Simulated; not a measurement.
# FeN6C6H3, PBEsol: a self-consistent calculation at fixed positions

Program: an electronic-structure code (development build), plane waves with its own PAW datasets. The cell is a known structure type with other elements put in, then strained and with its atoms displaced. It was generated, and needn't be a real material.

## Input

Lengths are in Å, energies in eV and positions fractional. Keys for the starting density, mixing and convergence are left out.

```yaml
crystal:
  lattice:
    - [6.325147, -0.080168, 0.042472]
    - [-3.232001, 5.594231, -0.213601]
    - [0.037881, -0.198113, 5.889432]
  atoms:
    - { symbol: Fe, position: [0.992611, 0.998694, 0.995919] }
    - { symbol: "N", position: [0.375725, 0.995845, 0.313205] }
    - { symbol: "N", position: [0.001503, 0.385283, 0.326643] }
    - { symbol: "N", position: [0.615887, 0.616685, 0.304985] }
    - { symbol: "N", position: [0.00401, 0.62769, 0.674731] }
    - { symbol: "N", position: [0.625349, 0.007823, 0.684322] }
    - { symbol: "N", position: [0.381659, 0.379658, 0.67719] }
    - { symbol: C, position: [0.239967, 0.004686, 0.18829] }
    - { symbol: C, position: [0.988611, 0.231227, 0.196394] }
    - { symbol: C, position: [0.753889, 0.755966, 0.19542] }
    - { symbol: C, position: [0.00244, 0.768856, 0.803013] }
    - { symbol: C, position: [0.767832, 0.999978, 0.803992] }
    - { symbol: C, position: [0.235666, 0.241346, 0.804933] }
    - { symbol: H, position: [0.499885, 0.003581, 0.500524] }
    - { symbol: H, position: [0.998642, 0.496911, 0.503854] }
    - { symbol: H, position: [0.498614, 0.498569, 0.490552] }
kpoints:
  mp_grid: { grid: [4, 3, 3], shift: [0.5, 0.5, 0.5] }
magnetization:
  spin_polarized: false
scf:
  occupations: { method: cold, width: 0.2415 }
  lower_state_search: "off"
hamiltonian:
  pseudopotentials: { kind: paw }
  xc: pbesol
basis:
  ecutwfc: 420
```

## Result

- Free energy: -8240.4398 eV per cell, -515.0275 eV per atom (its zero depends on the PAW datasets)
- Energy extrapolated to zero smearing: -8240.4318 eV per cell
- Valence electrons: 73
- k-points at the start of the run: 18
- Spin: not polarised

Electrons near each atom are the smooth valence density's integral over a sphere (radii in Å: Fe 1.40, N 1.02, C 1.06, H 0.66). The spheres may overlap, only waves up to 11 Å⁻¹ are summed, and the values aren't ionic charges.

| Atom | Electrons |
|---|---|
| Fe 1 | 17.44 |
| N 2 | 5.34 |
| N 3 | 5.35 |
| N 4 | 5.46 |
| N 5 | 5.42 |
| N 6 | 5.31 |
| N 7 | 5.24 |
| C 8 | 4.59 |
| C 9 | 4.55 |
| C 10 | 4.75 |
| C 11 | 4.71 |
| C 12 | 4.61 |
| C 13 | 4.41 |
| H 14 | 0.61 |
| H 15 | 0.76 |
| H 16 | 0.59 |

Long-wave Fourier components of the smooth valence density, as its integral over the cell times exp(-iG·r), in electrons:

| h k l | d, Å | Re | Im |
|---|---|---|---|
| 0 0 1 | 5.879 | 7.82 | 0.19 |
| 1 -1 0 | 5.552 | 17.2 | 0.46 |
| 0 1 0 | 5.543 | 17.1 | 0.09 |
| 1 0 0 | 5.436 | 17.0 | 0.67 |
| 0 1 -1 | 4.177 | 17.8 | -0.45 |
| 1 -1 1 | 4.129 | 18.0 | 0.85 |
| 1 0 -1 | 4.038 | 16.7 | -0.08 |
| 1 -1 -1 | 3.950 | 17.8 | 0.12 |
| 1 0 1 | 3.946 | 16.6 | 1.78 |
| 0 1 1 | 3.903 | 17.9 | 1.15 |
| 1 -2 0 | 3.225 | -2.68 | 0.16 |
| 2 -1 0 | 3.162 | -2.96 | 1.16 |
| 1 1 0 | 3.157 | -1.44 | 0.84 |
| 0 0 2 | 2.939 | -10.2 | -0.09 |

This state isn't known to be the ground state.
